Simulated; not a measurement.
# Sm2P4Cu2, PBE +U: a self-consistent calculation at fixed positions

Program: an electronic-structure code (development build), plane waves with its own PAW datasets. The cell is strained, with displaced atoms. It was generated, and needn't be a real material.

## Input

Lengths are in Å, energies in eV and positions fractional. Keys for the starting density, mixing and convergence are left out.

```yaml
crystal:
  lattice:
    - [-0.028565, 3.781595, -0.027154]
    - [3.765859, -0.028565, -0.162616]
    - [2.280185, 1.945234, -9.337231]
  atoms:
    - { symbol: Sm, position: [0.150471, 0.151796, 0.756117] }
    - { symbol: Sm, position: [0.902137, 0.860304, 0.23595] }
    - { symbol: P, position: [0.294412, 0.362314, 0.298564] }
    - { symbol: P, position: [0.664151, 0.665331, 0.677034] }
    - { symbol: Cu, position: [0.682447, 0.209195, 0.499991] }
    - { symbol: Cu, position: [0.308089, 0.718736, 0.491455] }
    - { symbol: P, position: [0.437061, 0.99902, 0.009703] }
    - { symbol: P, position: [0.990238, 0.499548, 0.999571] }
kpoints:
  mp_grid: { grid: [5, 5, 2], shift: [0.0, 0.0, 0.5] }
magnetization:
  spin_polarized: false
scf:
  occupations: { method: fermi_dirac }
hamiltonian:
  pseudopotentials: { kind: paw }
  xc: pbe
  hubbard:
    projectors: all-electron-ortho-atomic
    sites: [{ species: Cu, l: d, u_eff: 4.53 }]
basis:
  ecutwfc: 420
```

## Result

- Free energy: -32756.9430 eV per cell, -4094.6179 eV per atom (its zero depends on the PAW datasets)
- Energy extrapolated to zero smearing: -32756.2995 eV per cell
- Valence electrons: 90
- k-points at the start of the run: 25
- Spin: not polarised

Electrons near each atom are the smooth valence density's integral over a sphere (radii in Å: Sm 1.40, P 1.39, Cu 1.40). The spheres may overlap, only waves up to 11 Å⁻¹ are summed, and the values aren't ionic charges.

| Atom | Electrons |
|---|---|
| Sm 1 | 13.90 |
| Sm 2 | 14.07 |
| P 3 | 4.75 |
| P 4 | 4.77 |
| Cu 5 | 18.83 |
| Cu 6 | 18.77 |
| P 7 | 4.49 |
| P 8 | 4.45 |

Eigenvalues of the Hubbard occupation matrices (for one spin):

- Cu 5 3d: 0.97 0.98 0.98 0.99 0.99
- Cu 6 3d: 0.97 0.97 0.98 0.99 0.99

Long-wave Fourier components of the smooth valence density, as its integral over the cell times exp(-iG·r), in electrons:

| h k l | d, Å | Re | Im |
|---|---|---|---|
| 0 0 1 | 9.215 | -29.2 | -1.47 |
| 0 0 2 | 4.608 | 11.5 | -0.50 |
| 0 1 1 | 3.744 | 14.5 | -0.41 |
| 1 0 1 | 3.715 | 23.3 | -3.07 |
| 1 0 0 | 3.692 | 0.50 | -3.93 |
| 0 1 0 | 3.617 | 10.4 | 0.02 |
| 0 1 2 | 3.337 | -5.96 | -0.34 |
| 1 0 2 | 3.243 | -17.7 | 1.17 |
| 1 0 -1 | 3.198 | 4.76 | 1.86 |
| 0 1 -1 | 3.086 | -11.3 | 0.07 |
| 0 0 3 | 3.072 | -25.8 | -2.10 |
| 0 1 3 | 2.754 | -13.4 | -0.44 |
| 1 -1 0 | 2.686 | -10.4 | 3.07 |
| 1 0 3 | 2.660 | -3.89 | 1.93 |

This state isn't known to be the ground state.
